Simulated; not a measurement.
# Na2O6Fe4, PBE +U: a self-consistent calculation at fixed positions

Program: an electronic-structure code (development build), plane waves with its own PAW datasets. The cell matches entry 1529899 of the Crystallography Open Database, at 1.045 times its volume per atom.

## Input

Lengths are in Å, energies in eV and positions fractional. Keys for the starting density, mixing and convergence are left out.

```yaml
crystal:
  lattice:
    - [3.09228884, 0.0, 7.89360767]
    - [-1.54614442, 2.67800129, 0.0]
    - [3.09228884, 0.0, -7.89360767]
  atoms:
    - { symbol: Na, position: [0.25, 0.0, 0.75] }
    - { symbol: Na, position: [0.75, 0.0, 0.25] }
    - { symbol: O, position: [0.499165, 0.66667, 0.834165] }
    - { symbol: O, position: [0.999165, 0.66667, 0.334165] }
    - { symbol: O, position: [0.000835, 0.33333, 0.665835] }
    - { symbol: O, position: [0.500835, 0.33333, 0.165835] }
    - { symbol: O, position: [0.0, 0.0, 0.0] }
    - { symbol: O, position: [0.5, 0.0, 0.5] }
    - { symbol: Fe, position: [0.249015, 0.66667, 0.084315], spin: 4.0 }
    - { symbol: Fe, position: [0.749015, 0.66667, 0.584315], spin: 4.0 }
    - { symbol: Fe, position: [0.250985, 0.33333, 0.415685], spin: -4.0 }
    - { symbol: Fe, position: [0.750985, 0.33333, 0.915685], spin: -4.0 }
kpoints:
  mp_grid: { grid: [4, 7, 4], shift: [0.5, 0.5, 0.5] }
magnetization:
  spin_polarized: true
scf:
  occupations: { method: cold, width: 0.0119 }
hamiltonian:
  pseudopotentials: { kind: paw }
  xc: pbe
  hubbard: { projectors: atomic, sites: [{ species: Fe, l: d, u_eff: 1.88 }] }
basis:
  ecutwfc: 420
```

## Result

- Free energy: -24293.0672 eV per cell, -2024.4223 eV per atom (its zero depends on the PAW datasets)
- Energy extrapolated to zero smearing: -24293.0672 eV per cell
- Valence electrons: 118
- k-points at the start of the run: 56 (the crystal's symmetry wasn't imposed)
- Spin: collinear
- Total spin moment of the cell: about 0.0 μB

Electrons near each atom are the smooth valence density's integral over a sphere (radii in Å: Na 1.40, O 0.95, Fe 1.40). The spheres may overlap, only waves up to 11 Å⁻¹ are summed, and the values aren't ionic charges. The spin moments are the program's own, from other spheres that don't overlap.

| Atom | Electrons | Spin moment, μB |
|---|---|---|
| Na 1 | 8.84 | 0.00 |
| Na 2 | 8.84 | 0.00 |
| O 3 | 5.58 | -0.36 |
| O 4 | 5.58 | -0.37 |
| O 5 | 5.58 | 0.36 |
| O 6 | 5.58 | 0.37 |
| O 7 | 5.65 | 0.00 |
| O 8 | 5.65 | 0.00 |
| Fe 9 | 15.13 | 3.69 |
| Fe 10 | 15.16 | 3.60 |
| Fe 11 | 15.13 | -3.69 |
| Fe 12 | 15.16 | -3.60 |

Long-wave Fourier components of the smooth valence density, as its integral over the cell times exp(-iG·r), in electrons:

| h k l | d, Å | Re | Im |
|---|---|---|---|
| 1 0 -1 | 7.894 | 13.2 | 0.00 |
| 0 0 1 | 5.072 | 0.00 | 0.02 |
| 1 0 0 | 5.072 | 0.00 | 0.04 |
| 2 0 -2 | 3.947 | -9.41 | 0.00 |
| 0 1 -1 | 3.035 | 0.00 | -0.09 |
| 1 -1 0 | 3.035 | 0.00 | -0.09 |
| 2 0 -3 | 2.720 | 0.00 | -0.06 |
| 0 1 0 | 2.678 | -8.39 | 0.00 |
| 1 0 1 | 2.678 | -8.34 | 0.00 |
| 1 -1 1 | 2.678 | -8.40 | 0.00 |
| 1 1 -2 | 2.666 | 0.00 | -0.13 |
| 2 -1 -1 | 2.666 | 0.00 | -0.13 |
| 3 0 -3 | 2.631 | -29.7 | 0.00 |
| 1 1 -1 | 2.536 | 7.59 | 0.00 |

This state isn't known to be the ground state.
